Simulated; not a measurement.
# Sb2P4, a composed functional: a self-consistent calculation at fixed positions

Program: an electronic-structure code (development build), plane waves with its own PAW datasets. The cell is a known structure type with other elements put in, at an estimated volume. It was generated, and needn't be a real material.

## Input

Lengths are in Å, energies in eV and positions fractional. Keys for the starting density, mixing and convergence are left out.

```yaml
crystal:
  lattice:
    - [5.530901, 0.0, 0.0]
    - [0.0, 6.368173, 0.0]
    - [0.0, 0.0, 3.103181]
  atoms:
    - { symbol: Sb, position: [0.0, 0.0, 0.0] }
    - { symbol: Sb, position: [0.5, 0.5, 0.5] }
    - { symbol: P, position: [0.1617, 0.3727, 0.0] }
    - { symbol: P, position: [0.8383, 0.6273, 0.0] }
    - { symbol: P, position: [0.6617, 0.1273, 0.5] }
    - { symbol: P, position: [0.3383, 0.8727, 0.5] }
kpoints:
  mp_grid: { grid: [2, 2, 4], shift: [0, 0, 0] }
magnetization:
  spin_polarized: false
scf:
  occupations: { method: fermi_dirac }
hamiltonian:
  pseudopotentials: { kind: paw }
  xc:
    exchange: pbe
    correlation: pbe
    exx: [{ coeff: 0.236, omega: 0.967 }, { coeff: 0.131 }]
basis:
  ecutwfc: 420
```

## Result

The hybrid ran on the mesh above. Its free energy and density were then corrected to a 3×3×6 mesh, by adding the change that a PBE run showed between the two meshes.

- Free energy: -15995.3963 eV per cell, -2665.8994 eV per atom (its zero depends on the PAW datasets)
- Valence electrons: 50
- k-points at the start of the run: 12
- Spin: not polarised

Electrons near each atom are the smooth valence density's integral over a sphere (radii in Å: Sb 1.40, P 1.39). The spheres may overlap, only waves up to 11 Å⁻¹ are summed, and the values aren't ionic charges.

| Atom | Electrons |
|---|---|
| Sb 1 | 13.40 |
| Sb 2 | 13.40 |
| P 3 | 4.60 |
| P 4 | 4.60 |
| P 5 | 4.60 |
| P 6 | 4.60 |

Long-wave Fourier components of the smooth valence density, as its integral over the cell times exp(-iG·r), in electrons:

| h k l | d, Å | Re | Im |
|---|---|---|---|
| 1 1 0 | 4.176 | 17.7 | 0.00 |
| 1 -1 0 | 4.176 | 17.7 | 0.00 |
| 0 2 0 | 3.184 | 18.3 | 0.00 |
| 0 1 1 | 2.790 | 12.6 | 0.00 |
| 0 1 -1 | 2.790 | 12.6 | 0.00 |
| 2 0 0 | 2.765 | 13.8 | 0.00 |
| 1 2 0 | 2.760 | 4.98 | 0.00 |
| 1 -2 0 | 2.760 | -4.98 | 0.00 |
| 1 0 1 | 2.706 | 18.9 | 0.00 |
| 1 0 -1 | 2.706 | 18.9 | 0.00 |
| 2 1 0 | 2.537 | -2.91 | 0.00 |
| 2 -1 0 | 2.537 | 2.91 | 0.00 |
| 1 1 1 | 2.491 | -2.50 | 0.00 |
| 1 1 -1 | 2.491 | -2.50 | 0.00 |

This state isn't known to be the ground state.
